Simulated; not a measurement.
# Pd12Na4, r2SCAN: a self-consistent calculation at fixed positions

Program: an electronic-structure code (development build), plane waves with its own PAW datasets. The cell is a slab in vacuum. It was generated, and needn't be a real material.

## Input

Lengths are in Å, energies in eV and positions fractional. Keys for the starting density, mixing and convergence are left out.

```yaml
crystal:
  lattice:
    - [3.905359, 0.0, 0.0]
    - [-0.044842, -4.073541, 0.0]
    - [0.0, 0.0, 30.83478057]
  atoms:
    - { symbol: Pd, position: [0.948918, 0.577258, 0.34611888] }
    - { symbol: Pd, position: [0.968564, 0.600318, 0.4783135] }
    - { symbol: Pd, position: [0.971766, 0.624827, 0.60201457] }
    - { symbol: Pd, position: [0.926056, 0.793836, 0.72433726] }
    - { symbol: Pd, position: [0.476823, 0.525902, 0.27895927] }
    - { symbol: Pd, position: [0.357021, 0.569762, 0.41021329] }
    - { symbol: Pd, position: [0.470752, 0.628435, 0.52990615] }
    - { symbol: Pd, position: [0.414703, 0.770319, 0.67691428] }
    - { symbol: Pd, position: [0.50242, 0.066235, 0.34593814] }
    - { symbol: Pd, position: [0.385275, 0.183749, 0.47347553] }
    - { symbol: Pd, position: [0.377016, 0.147526, 0.60968961] }
    - { symbol: Pd, position: [0.409756, 0.293019, 0.72411316] }
    - { symbol: Na, position: [0.014964, 0.016241, 0.27566274] }
    - { symbol: Na, position: [0.974981, 0.051371, 0.40555926] }
    - { symbol: Na, position: [0.984268, 0.115972, 0.54255169] }
    - { symbol: Na, position: [0.868769, 0.280065, 0.66232086] }
kpoints:
  mp_grid: { grid: [5, 5, 1], shift: [0.5, 0.0, 0.0] }
magnetization:
  spin_polarized: false
scf:
  occupations: { method: fermi_dirac }
  lower_state_search: "off"
hamiltonian:
  pseudopotentials: { kind: paw }
  xc: r2scan
efield:
  axis: 3
  dipole_correction: true
  amplitude: 0.277
basis:
  ecutwfc: 500
```

## Result

- Free energy: -89777.5394 eV per cell, -5611.0962 eV per atom (its zero depends on the PAW datasets)
- Energy extrapolated to zero smearing: -89777.2654 eV per cell
- Valence electrons: 252
- k-points at the start of the run: 13
- Spin: not polarised

Electrons near each atom are the smooth valence density's integral over a sphere (radii in Å: Pd 1.40, Na 1.40). The spheres may overlap, only waves up to 11 Å⁻¹ are summed, and the values aren't ionic charges.

| Atom | Electrons |
|---|---|
| Pd 1 | 17.30 |
| Pd 2 | 17.51 |
| Pd 3 | 17.31 |
| Pd 4 | 17.35 |
| Pd 5 | 17.20 |
| Pd 6 | 17.38 |
| Pd 7 | 17.39 |
| Pd 8 | 17.60 |
| Pd 9 | 17.26 |
| Pd 10 | 17.48 |
| Pd 11 | 17.33 |
| Pd 12 | 17.32 |
| Na 13 | 8.44 |
| Na 14 | 8.77 |
| Na 15 | 8.68 |
| Na 16 | 8.90 |

Long-wave Fourier components of the smooth valence density, as its integral over the cell times exp(-iG·r), in electrons:

| h k l | d, Å | Re | Im |
|---|---|---|---|
| 0 0 1 | 30.835 | -156 | 10.9 |
| 0 0 2 | 15.417 | -8.65 | -1.59 |
| 0 0 3 | 10.278 | 54.8 | -12.8 |
| 0 0 4 | 7.709 | 9.02 | 8.18 |
| 0 0 5 | 6.167 | -41.2 | 6.92 |
| 0 0 6 | 5.139 | 3.47 | -5.55 |
| 0 0 7 | 4.405 | 15.8 | -13.8 |
| 0 1 0 | 4.074 | -22.8 | 11.9 |
| 0 1 1 | 4.038 | 14.8 | 2.86 |
| 0 1 -1 | 4.038 | 19.7 | -15.2 |
| 0 1 2 | 3.938 | -6.89 | -9.84 |
| 0 1 -2 | 3.938 | -9.88 | 3.00 |
| 1 0 0 | 3.905 | -14.0 | -26.1 |
| 1 0 1 | 3.874 | 7.93 | 23.0 |

This state isn't known to be the ground state.
